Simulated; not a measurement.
# Br6Cr2Cs2, PBE: a self-consistent calculation at fixed positions

Program: an electronic-structure code (development build), plane waves with its own PAW datasets. The cell is strained, with displaced atoms. It was generated, and needn't be a real material.

## Input

Lengths are in Å, energies in eV and positions fractional. Keys for the starting density, mixing and convergence are left out.

```yaml
crystal:
  lattice:
    - [3.928112, 6.621143, 0.015947]
    - [-3.798111, 6.546087, -0.023608]
    - [0.033914, -0.003792, 6.532565]
  atoms:
    - { symbol: Br, position: [0.171137, 0.680184, 0.291069] }
    - { symbol: Br, position: [0.354402, 0.826589, 0.777047] }
    - { symbol: Br, position: [0.168409, 0.158756, 0.262088] }
    - { symbol: Br, position: [0.812092, 0.329749, 0.757858] }
    - { symbol: Br, position: [0.682132, 0.14971, 0.265565] }
    - { symbol: Br, position: [0.826553, 0.856502, 0.749247] }
    - { symbol: Cr, position: [0.987734, 0.013512, 0.99043] }
    - { symbol: Cr, position: [0.001956, 0.993205, 0.514141] }
    - { symbol: Cs, position: [0.346715, 0.337596, 0.769927] }
    - { symbol: Cs, position: [0.664785, 0.665473, 0.240267] }
kpoints:
  mp_grid: { grid: [3, 3, 3], shift: [0.0, 0.5, 0.0] }
magnetization:
  spin_polarized: false
scf:
  occupations: { method: fermi_dirac }
  lower_state_search: "off"
hamiltonian:
  pseudopotentials: { kind: paw }
  xc: pbe
basis:
  ecutwfc: 420
```

## Result

- Free energy: -34803.6144 eV per cell, -3480.3614 eV per atom (its zero depends on the PAW datasets)
- Energy extrapolated to zero smearing: -34803.3517 eV per cell
- Valence electrons: 88
- k-points at the start of the run: 14
- Spin: not polarised

Electrons near each atom are the smooth valence density's integral over a sphere (radii in Å: Br 1.40, Cr 1.40, Cs 1.40). The spheres may overlap, only waves up to 11 Å⁻¹ are summed, and the values aren't ionic charges.

| Atom | Electrons |
|---|---|
| Br 1 | 6.08 |
| Br 2 | 6.04 |
| Br 3 | 6.05 |
| Br 4 | 6.08 |
| Br 5 | 6.06 |
| Br 6 | 6.10 |
| Cr 7 | 12.86 |
| Cr 8 | 12.95 |
| Cs 9 | 6.68 |
| Cs 10 | 6.68 |

Long-wave Fourier components of the smooth valence density, as its integral over the cell times exp(-iG·r), in electrons:

| h k l | d, Å | Re | Im |
|---|---|---|---|
| 1 0 0 | 6.720 | 22.4 | 2.10 |
| 0 1 0 | 6.606 | 25.8 | -0.15 |
| 1 1 0 | 6.583 | 26.6 | 0.63 |
| 0 0 1 | 6.532 | 0.03 | 1.98 |
| 1 0 1 | 4.704 | -1.51 | 1.24 |
| 0 1 -1 | 4.667 | -1.95 | -2.78 |
| 1 0 -1 | 4.665 | -1.67 | 1.37 |
| 1 1 -1 | 4.640 | 1.59 | -4.57 |
| 1 1 1 | 4.634 | -2.98 | 0.20 |
| 0 1 1 | 4.623 | 1.50 | -0.61 |
| 1 -1 0 | 3.862 | 21.8 | 2.33 |
| 2 1 0 | 3.848 | 21.6 | 2.27 |
| 1 2 0 | 3.784 | 21.8 | 0.32 |
| 2 0 0 | 3.360 | 5.57 | 1.77 |

This state isn't known to be the ground state.
